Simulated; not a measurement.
# Sr2NBrF, LDA: a self-consistent calculation at fixed positions

Program: an electronic-structure code (development build), plane waves with its own PAW datasets. The cell is a crystal's, with a point defect. It was generated, and needn't be a real material.

## Input

Lengths are in Å, energies in eV and positions fractional. Keys for the starting density, mixing and convergence are left out.

```yaml
crystal:
  lattice:
    - [3.950005, 0.027267, -0.046268]
    - [-1.951388, 3.524303, 0.09667]
    - [-0.101391, -2.201438, 7.280381]
  atoms:
    - { symbol: Sr, position: [0.207178, 0.434164, 0.666742] }
    - { symbol: Sr, position: [0.766022, 0.526069, 0.32715] }
    - { symbol: "N", position: [0.467073, 0.957858, 0.492728] }
    - { symbol: Br, position: [0.984055, 0.982444, 0.007539] }
    - { symbol: F, position: [0.280088, 0.752633, 0.05167] }
kpoints:
  mp_grid: { grid: [5, 5, 3], shift: [0.0, 0.5, 0.0] }
magnetization:
  spin_polarized: false
scf:
  occupations: { method: fermi_dirac, width: 0.139 }
  lower_state_search: "off"
hamiltonian:
  pseudopotentials: { kind: paw }
  xc: lda
basis:
  ecutwfc: 420
```

## Result

- Free energy: -10752.3692 eV per cell, -2150.4738 eV per atom (its zero depends on the PAW datasets)
- Energy extrapolated to zero smearing: -10752.2956 eV per cell
- Valence electrons: 39
- k-points at the start of the run: 38
- Spin: not polarised

Electrons near each atom are the smooth valence density's integral over a sphere (radii in Å: Sr 1.40, N 1.02, Br 1.40, F 0.96). The spheres may overlap, only waves up to 11 Å⁻¹ are summed, and the values aren't ionic charges.

| Atom | Electrons |
|---|---|
| Sr 1 | 8.10 |
| Sr 2 | 8.12 |
| N 3 | 4.64 |
| Br 4 | 6.33 |
| F 5 | 6.71 |

Long-wave Fourier components of the smooth valence density, as its integral over the cell times exp(-iG·r), in electrons:

| h k l | d, Å | Re | Im |
|---|---|---|---|
| 0 0 1 | 7.323 | -0.68 | -2.82 |
| 0 0 2 | 3.662 | 6.56 | -3.78 |
| 0 1 -1 | 3.467 | 0.09 | 5.39 |
| 1 0 0 | 3.426 | 0.43 | -5.93 |
| 0 1 0 | 3.408 | -2.83 | 5.85 |
| 1 -1 0 | 3.407 | -4.98 | 1.22 |
| 1 0 -1 | 3.308 | -2.01 | -5.13 |
| 1 -1 1 | 3.234 | -7.22 | 2.75 |
| 1 -1 -1 | 2.963 | 8.52 | -1.47 |
| 1 0 1 | 2.933 | 10.4 | -2.88 |
| 0 1 -2 | 2.917 | 9.57 | 6.01 |
| 0 1 1 | 2.813 | 7.11 | 4.94 |
| 1 0 -2 | 2.723 | 7.39 | -4.20 |
| 1 -1 2 | 2.650 | 2.00 | 3.41 |

This state isn't known to be the ground state.
